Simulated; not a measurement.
# O2Sm2Te, r2SCAN: a self-consistent calculation at fixed positions

Program: an electronic-structure code (development build), plane waves with its own PAW datasets. The cell matches entry 1522149 of the Crystallography Open Database, at 0.961 times its volume per atom.

## Input

Lengths are in Å, energies in eV and positions fractional. Keys for the starting density, mixing and convergence are left out.

```yaml
crystal:
  lattice:
    - [-1.97265871, 1.97265871, 6.24365254]
    - [1.97265871, -1.97265871, 6.24365254]
    - [1.97265871, 1.97265871, -6.24365254]
  atoms:
    - { symbol: O, position: [0.25, 0.75, 0.5] }
    - { symbol: O, position: [0.75, 0.25, 0.5] }
    - { symbol: Sm, position: [0.33996, 0.33996, 0.0] }
    - { symbol: Sm, position: [0.66004, 0.66004, 0.0] }
    - { symbol: Te, position: [0.0, 0.0, 0.0] }
kpoints:
  mp_grid: { grid: [5, 5, 6], shift: [0.5, 0.5, 0.0] }
magnetization:
  spin_polarized: false
scf:
  occupations: { method: gaussian, width: 0.0597 }
  lower_state_search: standard
hamiltonian:
  pseudopotentials: { kind: paw }
  xc: r2scan
basis:
  ecutwfc: 500
```

## Result

- Free energy: -24647.8901 eV per cell, -4929.5780 eV per atom (its zero depends on the PAW datasets)
- Energy extrapolated to zero smearing: -24647.8782 eV per cell
- Valence electrons: 60
- k-points at the start of the run: 76 (the crystal's symmetry wasn't imposed)
- Spin: not polarised

Electrons near each atom are the smooth valence density's integral over a sphere (radii in Å: O 0.95, Sm 1.40, Te 1.40). The spheres may overlap, only waves up to 11 Å⁻¹ are summed, and the values aren't ionic charges.

| Atom | Electrons |
|---|---|
| O 1 | 5.77 |
| O 2 | 5.77 |
| Sm 3 | 13.79 |
| Sm 4 | 13.79 |
| Te 5 | 14.23 |

Long-wave Fourier components of the smooth valence density, as its integral over the cell times exp(-iG·r), in electrons:

| h k l | d, Å | Re | Im |
|---|---|---|---|
| 1 1 -1 | 6.244 | -8.89 | 0.00 |
| 0 1 -1 | 3.762 | 0.10 | 0.00 |
| 0 1 0 | 3.762 | 0.10 | 0.00 |
| 1 0 0 | 3.762 | 0.10 | 0.00 |
| 1 0 -1 | 3.762 | 0.10 | 0.00 |
| 2 2 -2 | 3.122 | 7.64 | 0.00 |
| 1 2 -1 | 2.863 | 25.5 | 0.00 |
| 1 2 -2 | 2.863 | 25.5 | 0.00 |
| 2 1 -1 | 2.863 | 25.5 | 0.00 |
| 2 1 -2 | 2.863 | 25.5 | 0.00 |
| 0 0 1 | 2.790 | 16.2 | 0.00 |
| 1 -1 0 | 2.790 | 16.1 | 0.00 |
| 0 2 -1 | 2.547 | 9.87 | 0.00 |
| 1 1 0 | 2.547 | 9.86 | 0.00 |

This state isn't known to be the ground state.
